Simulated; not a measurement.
# Pb2Mg4, r2SCAN: a self-consistent calculation at fixed positions

Program: an electronic-structure code (development build), plane waves with its own PAW datasets. The cell is strained, with displaced atoms. It was generated, and needn't be a real material.

## Input

Lengths are in Å, energies in eV and positions fractional. Keys for the starting density, mixing and convergence are left out.

```yaml
crystal:
  lattice:
    - [-3.479896, -0.017383, 3.511763]
    - [3.486027, 0.007986, 3.517895]
    - [0.025369, 6.923303, -0.009398]
  atoms:
    - { symbol: Pb, position: [0.01013, 0.024196, 0.033605] }
    - { symbol: Pb, position: [0.529205, 0.502362, 0.49169] }
    - { symbol: Mg, position: [0.052205, 0.501001, 0.242559] }
    - { symbol: Mg, position: [0.532886, 0.012692, 0.773005] }
    - { symbol: Mg, position: [0.969409, 0.521183, 0.763257] }
    - { symbol: Mg, position: [0.525418, 0.960866, 0.237411] }
kpoints:
  mp_grid: { grid: [4, 4, 3], shift: [0.0, 0.0, 0.0] }
magnetization:
  spin_polarized: false
scf:
  occupations: { method: fermi_dirac }
  lower_state_search: "off"
hamiltonian:
  pseudopotentials: { kind: paw }
  xc: r2scan
basis:
  ecutwfc: 500
```

## Result

- Free energy: -31547.7820 eV per cell, -5257.9637 eV per atom (its zero depends on the PAW datasets)
- Energy extrapolated to zero smearing: -31547.7692 eV per cell
- Valence electrons: 68
- k-points at the start of the run: 26
- Spin: not polarised

Electrons near each atom are the smooth valence density's integral over a sphere (radii in Å: Pb 1.40, Mg 1.40). The spheres may overlap, only waves up to 11 Å⁻¹ are summed, and the values aren't ionic charges.

| Atom | Electrons |
|---|---|
| Pb 1 | 12.29 |
| Pb 2 | 12.21 |
| Mg 3 | 8.83 |
| Mg 4 | 8.74 |
| Mg 5 | 8.74 |
| Mg 6 | 8.84 |

Long-wave Fourier components of the smooth valence density, as the integral over the cell of the density times exp(-iG·r), in electrons:

| h k l | d, Å | Re | Im |
|---|---|---|---|
| 0 0 1 | 6.923 | 2.90 | -3.32 |
| 0 1 0 | 4.952 | -0.33 | 1.06 |
| 1 0 0 | 4.944 | -0.16 | 3.28 |
| 1 0 -1 | 4.037 | 22.8 | -0.87 |
| 0 1 1 | 4.034 | 21.1 | -2.71 |
| 0 1 -1 | 4.022 | 18.6 | -0.18 |
| 1 0 1 | 4.010 | 13.8 | -3.20 |
| 1 1 0 | 3.515 | -12.1 | -0.13 |
| 1 -1 0 | 3.483 | -11.2 | 3.20 |
| 0 0 2 | 3.462 | -12.8 | -1.16 |
| 1 1 -1 | 3.138 | -2.39 | 2.29 |
| 1 1 1 | 3.131 | -2.93 | -1.81 |
| 1 -1 -1 | 3.120 | -9.07 | 4.74 |
| 1 -1 1 | 3.102 | 4.03 | -0.18 |

This state isn't known to be the ground state.
